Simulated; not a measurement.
# Ca2Cu2O4, PBE: a self-consistent calculation at fixed positions

Program: an electronic-structure code (development build), plane waves with its own PAW datasets. The cell matches entry 1525980 of the Crystallography Open Database, at 0.966 times its volume per atom.

## Input

Lengths are in Å, energies in eV and positions fractional. Keys for the starting density, mixing and convergence are left out.

```yaml
crystal:
  lattice:
    - [3.8516776, 3.8516776, 0.0]
    - [0.0, 3.8516776, 3.17365583]
    - [3.8516776, 0.0, 3.17365583]
  atoms:
    - { symbol: Ca, position: [0.25, 0.25, 0.25] }
    - { symbol: Ca, position: [0.75, 0.75, 0.75] }
    - { symbol: Cu, position: [0.0, 0.0, 0.0], spin: 1.0 }
    - { symbol: Cu, position: [0.5, 0.5, 0.5], spin: -1.0 }
    - { symbol: O, position: [0.25, 0.25, 0.75] }
    - { symbol: O, position: [0.75, 0.75, 0.25] }
    - { symbol: O, position: [0.25, 0.75, 0.25] }
    - { symbol: O, position: [0.75, 0.25, 0.75] }
kpoints:
  mp_grid: { grid: [4, 4, 4], shift: [0.0, 0.5, 0.5] }
magnetization:
  spin_polarized: true
scf:
  occupations: { method: methfessel_paxton, width: 0.029 }
hamiltonian:
  pseudopotentials: { kind: paw }
  xc: pbe
basis:
  ecutwfc: 420
```

## Result

- Free energy: -19158.0188 eV per cell, -2394.7523 eV per atom (its zero depends on the PAW datasets)
- Energy extrapolated to zero smearing: -19158.0185 eV per cell
- Valence electrons: 82
- k-points at the start of the run: 11
- Spin: collinear
- Total spin moment of the cell: about 0.0 μB

Electrons near each atom are the smooth valence density's integral over a sphere (radii in Å: Ca 1.40, Cu 1.40, O 0.95). The spheres may overlap, only waves up to 11 Å⁻¹ are summed, and the values aren't ionic charges. The spin moments are the program's own, from other spheres that don't overlap.

| Atom | Electrons | Spin moment, μB |
|---|---|---|
| Ca 1 | 8.60 | 0.00 |
| Ca 2 | 8.60 | 0.00 |
| Cu 3 | 19.24 | -0.11 |
| Cu 4 | 19.24 | 0.11 |
| O 5 | 5.69 | 0.00 |
| O 6 | 5.69 | 0.00 |
| O 7 | 5.69 | 0.00 |
| O 8 | 5.69 | 0.00 |

Long-wave Fourier components of the smooth valence density, as its integral over the cell times exp(-iG·r), in electrons:

| h k l | d, Å | Re | Im |
|---|---|---|---|
| 1 0 1 | 3.852 | 18.1 | 0.00 |
| 1 1 0 | 3.852 | 18.1 | 0.00 |
| 0 1 1 | 3.174 | 36.4 | 0.00 |
| 2 1 1 | 2.724 | 21.1 | 0.00 |
| 0 1 -1 | 2.724 | 21.1 | 0.00 |
| 1 0 -1 | 2.449 | 35.3 | 0.00 |
| 1 1 2 | 2.449 | 35.3 | 0.00 |
| 1 2 1 | 2.449 | 35.3 | 0.00 |
| 1 -1 0 | 2.449 | 35.3 | 0.00 |
| 0 0 2 | 2.067 | 3.23 | 0.00 |
| 0 2 0 | 2.067 | 3.23 | 0.00 |
| 2 0 0 | 2.067 | 3.23 | 0.00 |
| 2 2 2 | 2.067 | 3.23 | 0.00 |
| 2 0 2 | 1.926 | 40.4 | 0.00 |

This state isn't known to be the ground state.
